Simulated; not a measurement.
# Tl4B3K, r2SCAN: a self-consistent calculation at fixed positions

Program: an electronic-structure code (development build), plane waves with its own PAW datasets. The cell is a known structure type with other elements put in, at an estimated volume. It was generated, and needn't be a real material.

## Input

Lengths are in Å, energies in eV and positions fractional. Keys for the starting density, mixing and convergence are left out.

```yaml
crystal:
  lattice:
    - [4.097949, 0.0, 0.0]
    - [0.0, 4.097949, 0.0]
    - [0.0, 0.0, 9.911432]
  atoms:
    - { symbol: Tl, position: [0.0, 0.5, 0.16146] }
    - { symbol: Tl, position: [0.5, 0.0, 0.16146] }
    - { symbol: Tl, position: [0.0, 0.5, 0.83854] }
    - { symbol: Tl, position: [0.5, 0.0, 0.83854] }
    - { symbol: B, position: [0.5, 0.5, 0.0] }
    - { symbol: B, position: [0.0, 0.0, 0.30109] }
    - { symbol: B, position: [0.0, 0.0, 0.69891] }
    - { symbol: K, position: [0.5, 0.5, 0.5] }
kpoints:
  mp_grid: { grid: [5, 5, 2], shift: [0.0, 0.0, 0.0] }
magnetization:
  spin_polarized: false
scf:
  occupations: { method: fermi_dirac }
  lower_state_search: "off"
hamiltonian:
  pseudopotentials: { kind: paw }
  xc: r2scan
basis:
  ecutwfc: 500
```

## Result

- Free energy: -47836.7155 eV per cell, -5979.5894 eV per atom (its zero depends on the PAW datasets)
- Energy extrapolated to zero smearing: -47836.6712 eV per cell
- Valence electrons: 70
- k-points at the start of the run: 12
- Spin: not polarised

Electrons near each atom are the smooth valence density's integral over a sphere (radii in Å: Tl 1.40, B 1.15, K 1.40). The spheres may overlap, only waves up to 11 Å⁻¹ are summed, and the values aren't ionic charges.

| Atom | Electrons |
|---|---|
| Tl 1 | 11.53 |
| Tl 2 | 11.53 |
| Tl 3 | 11.53 |
| Tl 4 | 11.53 |
| B 5 | 2.51 |
| B 6 | 2.39 |
| B 7 | 2.39 |
| K 8 | 7.81 |

Long-wave Fourier components of the smooth valence density, as its integral over the cell times exp(-iG·r), in electrons:

| h k l | d, Å | Re | Im |
|---|---|---|---|
| 0 0 1 | 9.911 | 18.3 | 0.00 |
| 0 0 2 | 4.956 | -12.1 | 0.00 |
| 0 1 0 | 4.098 | -4.21 | 0.00 |
| 1 0 0 | 4.098 | -4.21 | 0.00 |
| 0 1 1 | 3.787 | 2.89 | 0.00 |
| 0 1 -1 | 3.787 | 2.89 | 0.00 |
| 1 0 1 | 3.787 | 2.89 | 0.00 |
| 1 0 -1 | 3.787 | 2.89 | 0.00 |
| 0 0 3 | 3.304 | -31.6 | 0.00 |
| 0 1 2 | 3.158 | -9.02 | 0.00 |
| 0 1 -2 | 3.158 | -9.02 | 0.00 |
| 1 0 2 | 3.158 | -9.02 | 0.00 |
| 1 0 -2 | 3.158 | -9.02 | 0.00 |
| 1 1 0 | 2.898 | -18.1 | 0.00 |

This state isn't known to be the ground state.
